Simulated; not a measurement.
# K2P2C6, r2SCAN: a self-consistent calculation at fixed positions

Program: an electronic-structure code (development build), plane waves with its own PAW datasets. The cell is a known structure type with other elements put in, at an estimated volume. It was generated, and needn't be a real material.

## Input

Lengths are in Å, energies in eV and positions fractional. Keys for the starting density, mixing and convergence are left out.

```yaml
crystal:
  lattice:
    - [5.246141, 3.307038, 0.0]
    - [5.246141, -3.307038, 0.0]
    - [3.582938, 0.0, -5.009821]
  atoms:
    - { symbol: K, position: [0.2407, 0.7593, 0.0] }
    - { symbol: K, position: [0.7593, 0.2407, 0.0] }
    - { symbol: P, position: [0.1539, 0.1539, 0.4194] }
    - { symbol: P, position: [0.8461, 0.8461, 0.5806] }
    - { symbol: C, position: [0.7788, 0.2212, 0.5] }
    - { symbol: C, position: [0.2212, 0.7788, 0.5] }
    - { symbol: C, position: [0.1978, 0.1978, 0.6739] }
    - { symbol: C, position: [0.8022, 0.8022, 0.3261] }
    - { symbol: C, position: [0.3192, 0.3192, 0.0615] }
    - { symbol: C, position: [0.6808, 0.6808, 0.9385] }
kpoints:
  mp_grid: { grid: [4, 4, 4], shift: [0.0, 0.0, 0.0] }
magnetization:
  spin_polarized: false
scf:
  occupations: { method: gaussian, width: 0.0354 }
  lower_state_search: "off"
hamiltonian:
  pseudopotentials: { kind: paw }
  xc: r2scan
basis:
  ecutwfc: 500
```

## Result

- Free energy: -6085.9844 eV per cell, -608.5984 eV per atom (its zero depends on the PAW datasets)
- Energy extrapolated to zero smearing: -6085.9832 eV per cell
- Valence electrons: 52
- k-points at the start of the run: 24
- Spin: not polarised

Electrons near each atom are the smooth valence density's integral over a sphere (radii in Å: K 1.40, P 1.39, C 1.06). The spheres may overlap, only waves up to 11 Å⁻¹ are summed, and the values aren't ionic charges.

| Atom | Electrons |
|---|---|
| K 1 | 8.08 |
| K 2 | 8.08 |
| P 3 | 5.31 |
| P 4 | 5.31 |
| C 5 | 3.33 |
| C 6 | 3.33 |
| C 7 | 3.36 |
| C 8 | 3.36 |
| C 9 | 3.38 |
| C 10 | 3.38 |

Long-wave Fourier components of the smooth valence density, as its integral over the cell times exp(-iG·r), in electrons:

| h k l | d, Å | Re | Im |
|---|---|---|---|
| 0 1 0 | 5.228 | 5.11 | 0.00 |
| 1 0 0 | 5.228 | 5.11 | 0.00 |
| 0 0 1 | 5.010 | 4.76 | 0.00 |
| 1 1 1 | 4.979 | 10.3 | 0.00 |
| 1 0 1 | 4.507 | -5.83 | 0.00 |
| 0 1 1 | 4.507 | -5.83 | 0.00 |
| 1 1 0 | 4.267 | 8.30 | 0.00 |
| 1 -1 0 | 3.307 | -1.32 | 0.00 |
| 0 1 -1 | 3.106 | -5.59 | 0.00 |
| 1 0 -1 | 3.106 | -5.59 | 0.00 |
| 1 2 1 | 3.091 | 6.58 | 0.00 |
| 2 1 1 | 3.091 | 6.58 | 0.00 |
| 1 1 2 | 3.079 | 17.3 | 0.00 |
| 1 -1 1 | 2.760 | -5.97 | 0.00 |

This state isn't known to be the ground state.
